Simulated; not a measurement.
# Ga2PTe4, a composed functional: a self-consistent calculation at fixed positions

Program: an electronic-structure code (development build), plane waves with its own PAW datasets. The cell is a known structure type with other elements put in, then strained and with its atoms displaced. It was generated, and needn't be a real material.

## Input

Lengths are in Å, energies in eV and positions fractional. Keys for the starting density, mixing and convergence are left out.

```yaml
crystal:
  lattice:
    - [0.090921, 5.830543, 0.163905]
    - [5.926904, 0.090921, -0.145267]
    - [3.156856, 2.793807, -5.929183]
  atoms:
    - { symbol: Ga, position: [0.458921, 0.493154, 0.023688] }
    - { symbol: P, position: [0.950741, 0.983562, 0.025108] }
    - { symbol: Ga, position: [0.779049, 0.268841, 0.460361] }
    - { symbol: Te, position: [0.373644, 0.373749, 0.744315] }
    - { symbol: Te, position: [0.592881, 0.10098, 0.296658] }
    - { symbol: Te, position: [0.87703, 0.878329, 0.751803] }
    - { symbol: Te, position: [0.185793, 0.65538, 0.201925] }
kpoints:
  mp_grid: { grid: [4, 4, 3], shift: [0.0, 0.5, 0.0] }
magnetization:
  spin_polarized: false
scf:
  occupations: { method: gaussian, width: 0.0396 }
  lower_state_search: "off"
hamiltonian:
  pseudopotentials: { kind: paw }
  xc: { exchange: b88, correlation: lyp }
basis:
  ecutwfc: 420
```

## Result

- Free energy: -36331.5432 eV per cell, -5190.2205 eV per atom (its zero depends on the PAW datasets)
- Energy extrapolated to zero smearing: -36331.5422 eV per cell
- Valence electrons: 95
- k-points at the start of the run: 24
- Spin: not polarised

Electrons near each atom are the smooth valence density's integral over a sphere (radii in Å: Ga 1.40, P 1.39, Te 1.40). The spheres may overlap, only waves up to 11 Å⁻¹ are summed, and the values aren't ionic charges.

| Atom | Electrons |
|---|---|
| Ga 1 | 12.48 |
| P 2 | 4.47 |
| Ga 3 | 12.20 |
| Te 4 | 14.12 |
| Te 5 | 14.28 |
| Te 6 | 14.20 |
| Te 7 | 14.43 |

Long-wave Fourier components of the smooth valence density, as its integral over the cell times exp(-iG·r), in electrons:

| h k l | d, Å | Re | Im |
|---|---|---|---|
| 0 0 1 | 5.926 | 3.72 | -3.87 |
| 0 1 1 | 5.406 | -10.7 | 15.3 |
| 1 0 0 | 5.348 | -11.2 | 4.19 |
| 0 1 0 | 5.191 | -5.65 | -8.43 |
| 1 0 1 | 5.110 | -6.16 | -11.3 |
| 1 1 1 | 4.221 | 2.20 | 0.33 |
| 1 -1 0 | 4.083 | 2.67 | 5.17 |
| 1 -1 -1 | 3.487 | 19.0 | -39.1 |
| 1 1 0 | 3.447 | 22.9 | 40.6 |
| 1 1 2 | 3.429 | 19.7 | -39.5 |
| 0 1 2 | 3.366 | 1.62 | -0.09 |
| 1 0 -1 | 3.360 | -3.49 | -20.1 |
| 1 -1 1 | 3.250 | 21.8 | 42.3 |
| 0 1 -1 | 3.212 | -10.0 | 14.0 |

This state isn't known to be the ground state.
